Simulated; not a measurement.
# AlCd3, r2SCAN: a self-consistent calculation at fixed positions

Program: an electronic-structure code (development build), plane waves with its own PAW datasets. The cell is a known structure type with other elements put in, then strained and with its atoms displaced. It was generated, and needn't be a real material.

## Input

Lengths are in Å, energies in eV and positions fractional. Keys for the starting density, mixing and convergence are left out.

```yaml
crystal:
  lattice:
    - [-0.053204, 4.939986, 0.013307]
    - [4.934548, -0.053204, 0.028213]
    - [2.413338, 2.430499, -4.833222]
  atoms:
    - { symbol: Al, position: [0.006658, 0.148249, 0.936095] }
    - { symbol: Cd, position: [0.485417, 0.534325, 0.016575] }
    - { symbol: Cd, position: [0.228208, 0.67699, 0.533492] }
    - { symbol: Cd, position: [0.704423, 0.217501, 0.475377] }
kpoints:
  mp_grid: { grid: [4, 4, 4], shift: [0.5, 0.5, 0.5] }
magnetization:
  spin_polarized: false
scf:
  occupations: { method: fermi_dirac }
  lower_state_search: "off"
hamiltonian:
  pseudopotentials: { kind: paw }
  xc: r2scan
basis:
  ecutwfc: 500
```

## Result

- Free energy: -25343.1050 eV per cell, -6335.7762 eV per atom (its zero depends on the PAW datasets)
- Energy extrapolated to zero smearing: -25343.0736 eV per cell
- Valence electrons: 63
- k-points at the start of the run: 32
- Spin: not polarised

Electrons near each atom are the smooth valence density's integral over a sphere (radii in Å: Al 1.40, Cd 1.40). The spheres may overlap, only waves up to 11 Å⁻¹ are summed, and the values aren't ionic charges.

| Atom | Electrons |
|---|---|
| Al 1 | 1.71 |
| Cd 2 | 18.58 |
| Cd 3 | 18.66 |
| Cd 4 | 18.58 |

Long-wave Fourier components of the smooth valence density, as its integral over the cell times exp(-iG·r), in electrons:

| h k l | d, Å | Re | Im |
|---|---|---|---|
| 0 0 1 | 4.854 | -14.9 | -0.19 |
| 0 1 0 | 4.418 | -19.1 | 1.04 |
| 1 0 0 | 4.412 | -17.3 | -2.07 |
| 1 0 1 | 4.392 | -6.89 | 2.20 |
| 0 1 1 | 4.378 | -16.1 | 3.92 |
| 1 -1 0 | 3.529 | -14.2 | 8.59 |
| 1 1 1 | 3.453 | -10.4 | -18.1 |
| 1 -1 1 | 2.860 | 36.6 | -0.69 |
| 1 -1 -1 | 2.849 | 38.0 | 2.95 |
| 1 1 0 | 2.830 | 35.0 | 11.5 |
| 1 1 2 | 2.798 | 33.8 | 7.19 |
| 0 1 -1 | 2.720 | -5.25 | 3.94 |
| 1 0 -1 | 2.713 | -14.8 | -3.19 |
| 1 0 2 | 2.700 | -22.8 | -0.03 |

This state isn't known to be the ground state.
